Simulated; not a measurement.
# Th2Mg4, r2SCAN: a self-consistent calculation at fixed positions

Program: an electronic-structure code (development build), plane waves with its own PAW datasets. The cell is a known structure type with other elements put in, at an estimated volume, with no exact symmetry. It was generated, and needn't be a real material.

## Input

Lengths are in Å, energies in eV and positions fractional. Keys for the starting density, mixing and convergence are left out.

```yaml
crystal:
  lattice:
    - [-0.00927441, 4.33753923, 4.31586339]
    - [4.44918054, -0.06835665, 4.37494563]
    - [4.42720611, 4.37464603, -0.04638121]
  atoms:
    - { symbol: Th, position: [0.027031, 0.025011, 0.014909] }
    - { symbol: Th, position: [0.160483, 0.266745, 0.267499] }
    - { symbol: Mg, position: [0.643247, 0.662132, 0.625623] }
    - { symbol: Mg, position: [0.137065, 0.652481, 0.609687] }
    - { symbol: Mg, position: [0.609448, 0.607687, 0.09519] }
    - { symbol: Mg, position: [0.653413, 0.115153, 0.657223] }
kpoints:
  mp_grid: { grid: [4, 4, 4], shift: [0.5, 0.5, 0.0] }
magnetization:
  spin_polarized: false
scf:
  occupations: { method: gaussian, width: 0.1487 }
  lower_state_search: "off"
hamiltonian:
  pseudopotentials: { kind: paw }
  xc: r2scan
basis:
  ecutwfc: 500
```

## Result

- Free energy: -34193.7729 eV per cell, -5698.9621 eV per atom (its zero depends on the PAW datasets)
- Energy extrapolated to zero smearing: -34193.7426 eV per cell
- Valence electrons: 64
- k-points at the start of the run: 32
- Spin: not polarised

Electrons near each atom are the smooth valence density's integral over a sphere (radii in Å: Th 1.40, Mg 1.40). The spheres may overlap, only waves up to 11 Å⁻¹ are summed, and the values aren't ionic charges.

| Atom | Electrons |
|---|---|
| Th 1 | 8.47 |
| Th 2 | 8.48 |
| Mg 3 | 8.91 |
| Mg 4 | 8.91 |
| Mg 5 | 8.95 |
| Mg 6 | 8.94 |

Long-wave Fourier components of the smooth valence density, as its integral over the cell times exp(-iG·r), in electrons:

| h k l | d, Å | Re | Im |
|---|---|---|---|
| 0 1 0 | 5.139 | -2.82 | 5.08 |
| 0 0 1 | 5.105 | -3.45 | 5.47 |
| 1 0 0 | 5.046 | 0.49 | 4.91 |
| 1 1 1 | 5.032 | -5.78 | -9.30 |
| 0 1 1 | 4.443 | -3.90 | -0.45 |
| 1 0 1 | 4.389 | -6.12 | -4.48 |
| 1 1 0 | 4.368 | 2.25 | -4.87 |
| 0 1 -1 | 3.134 | 7.82 | -5.12 |
| 1 -1 0 | 3.133 | 7.29 | 4.24 |
| 1 2 1 | 3.119 | 7.22 | 5.82 |
| 1 1 2 | 3.111 | 7.84 | -6.44 |
| 1 0 -1 | 3.110 | 7.07 | 3.38 |
| 2 1 1 | 3.059 | 4.61 | 5.64 |
| 0 2 1 | 2.685 | 18.3 | 5.26 |

This state isn't known to be the ground state.
